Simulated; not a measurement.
# As2Au2O7, r2SCAN: a self-consistent calculation at fixed positions

Program: an electronic-structure code (development build), plane waves with its own PAW datasets. The cell is a known structure type with other elements put in, then strained and with its atoms displaced. It was generated, and needn't be a real material.

## Input

Lengths are in Å, energies in eV and positions fractional. Keys for the starting density, mixing and convergence are left out.

```yaml
crystal:
  lattice:
    - [3.390785, 4.567032, 0.113278]
    - [3.722165, -4.822316, -0.151838]
    - [1.141606, -0.181788, -4.87297]
  atoms:
    - { symbol: As, position: [0.770481, 0.781974, 0.404942] }
    - { symbol: As, position: [0.23086, 0.226728, 0.582081] }
    - { symbol: Au, position: [0.68585, 0.29478, 9.1e-05] }
    - { symbol: Au, position: [0.300881, 0.688452, 0.985953] }
    - { symbol: O, position: [0.609911, 0.599081, 0.723367] }
    - { symbol: O, position: [0.396372, 0.398796, 0.277914] }
    - { symbol: O, position: [0.01002, 0.003192, 0.505923] }
    - { symbol: O, position: [0.603948, 0.92565, 0.212333] }
    - { symbol: O, position: [0.082092, 0.388606, 0.799101] }
    - { symbol: O, position: [0.386119, 0.068498, 0.777353] }
    - { symbol: O, position: [0.940805, 0.612489, 0.221721] }
kpoints:
  mp_grid: { grid: [4, 3, 4], shift: [0.5, 0.0, 0.5] }
magnetization:
  spin_polarized: false
scf:
  occupations: { method: methfessel_paxton, width: 0.0516 }
  lower_state_search: "off"
hamiltonian:
  pseudopotentials: { kind: paw }
  xc: r2scan
basis:
  ecutwfc: 500
```

## Result

- Free energy: -40023.5050 eV per cell, -3638.5005 eV per atom (its zero depends on the PAW datasets)
- Energy extrapolated to zero smearing: -40023.5049 eV per cell
- Valence electrons: 110
- k-points at the start of the run: 24
- Spin: not polarised

Electrons near each atom are the smooth valence density's integral over a sphere (radii in Å: As 1.40, Au 1.40, O 0.95). The spheres may overlap, only waves up to 11 Å⁻¹ are summed, and the values aren't ionic charges.

| Atom | Electrons |
|---|---|
| As 1 | 15.48 |
| As 2 | 15.98 |
| Au 3 | 17.57 |
| Au 4 | 17.59 |
| O 5 | 5.65 |
| O 6 | 5.72 |
| O 7 | 5.86 |
| O 8 | 5.72 |
| O 9 | 5.56 |
| O 10 | 5.72 |
| O 11 | 5.55 |

Long-wave Fourier components of the smooth valence density, as its integral over the cell times exp(-iG·r), in electrons:

| h k l | d, Å | Re | Im |
|---|---|---|---|
| 0 1 0 | 5.714 | -8.15 | -0.67 |
| 1 0 0 | 5.415 | -9.90 | -1.67 |
| 0 0 1 | 4.861 | 7.61 | 0.63 |
| 1 -1 0 | 4.680 | 7.76 | 0.49 |
| 0 1 1 | 4.198 | -0.86 | -0.60 |
| 1 0 1 | 3.916 | 1.87 | -0.30 |
| 1 -1 -1 | 3.471 | -46.3 | 1.65 |
| 1 1 0 | 3.454 | -5.61 | 2.88 |
| 1 0 -1 | 3.378 | -30.1 | 0.65 |
| 0 1 -1 | 3.349 | -28.9 | 0.35 |
| 1 -1 1 | 3.280 | -44.1 | 0.20 |
| 1 1 1 | 3.183 | 47.8 | 3.92 |
| 1 -2 0 | 2.905 | 18.5 | -0.74 |
| 0 2 0 | 2.857 | -21.6 | -0.81 |

This state isn't known to be the ground state.
